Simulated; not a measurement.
# As2I6, PBE with spin-orbit coupling: a self-consistent calculation at fixed positions

Program: an electronic-structure code (development build), plane waves with its own PAW datasets. The cell is a known structure type with other elements put in, then strained and with its atoms displaced. It was generated, and needn't be a real material.

## Input

Lengths are in Å, energies in eV and positions fractional. Keys for the starting density, mixing and convergence are left out.

```yaml
crystal:
  lattice:
    - [3.643018, 6.44439, 0.042479]
    - [-3.817657, 6.545218, -0.035604]
    - [0.130937, -4.326173, 7.117897]
  atoms:
    - { symbol: As, position: [0.196235, 0.176289, 0.536786] }
    - { symbol: As, position: [0.839298, 0.799212, 0.451678] }
    - { symbol: I, position: [0.435741, 0.084352, 0.251433] }
    - { symbol: I, position: [0.717798, 0.427942, 0.230754] }
    - { symbol: I, position: [0.057668, 0.732053, 0.22467] }
    - { symbol: I, position: [0.603661, 0.910327, 0.774213] }
    - { symbol: I, position: [0.279844, 0.604624, 0.797746] }
    - { symbol: I, position: [0.925487, 0.236027, 0.72903] }
kpoints:
  mp_grid: { grid: [3, 3, 3], shift: [0.5, 0.5, 0.0] }
magnetization:
  noncollinear: true
  spin_orbit: true
scf:
  occupations: { method: fermi_dirac }
hamiltonian:
  pseudopotentials: { kind: paw_fr }
  xc: pbe
basis:
  ecutwfc: 420
```

## Result

- Free energy: -54808.6362 eV per cell, -6851.0795 eV per atom (its zero depends on the PAW datasets)
- Energy extrapolated to zero smearing: -54808.6332 eV per cell
- Valence electrons: 132
- k-points at the start of the run: 14
- Spin: spinor wavefunctions, with every site's spin moment under 0.01 μB

Electrons near each atom are the smooth valence density's integral over a sphere (radii in Å: As 1.40, I 1.40). The spheres may overlap, only waves up to 11 Å⁻¹ are summed, and the values aren't ionic charges.

| Atom | Electrons |
|---|---|
| As 1 | 13.40 |
| As 2 | 13.50 |
| I 3 | 14.98 |
| I 4 | 14.98 |
| I 5 | 15.00 |
| I 6 | 14.97 |
| I 7 | 14.94 |
| I 8 | 14.99 |

Long-wave Fourier components of the smooth valence density, as its integral over the cell times exp(-iG·r), in electrons:

| h k l | d, Å | Re | Im |
|---|---|---|---|
| 0 0 1 | 7.119 | -17.4 | -1.58 |
| 0 1 0 | 6.226 | 9.82 | 3.72 |
| 1 1 -1 | 6.210 | 7.57 | -1.12 |
| 1 0 0 | 6.156 | 7.30 | 3.28 |
| 0 1 -1 | 5.623 | -18.0 | 2.11 |
| 1 1 0 | 5.552 | -15.2 | 3.48 |
| 1 0 -1 | 5.441 | -20.6 | -1.90 |
| 1 0 1 | 4.136 | -4.57 | -0.67 |
| 1 1 -2 | 4.121 | 1.82 | 2.59 |
| 0 1 1 | 4.102 | -6.88 | 9.82 |
| 1 2 -1 | 3.788 | -12.1 | 0.45 |
| 1 -1 0 | 3.729 | -7.42 | -3.01 |
| 2 1 -1 | 3.701 | -19.7 | -3.52 |
| 0 1 -2 | 3.606 | 22.3 | -1.33 |

This state isn't known to be the ground state.
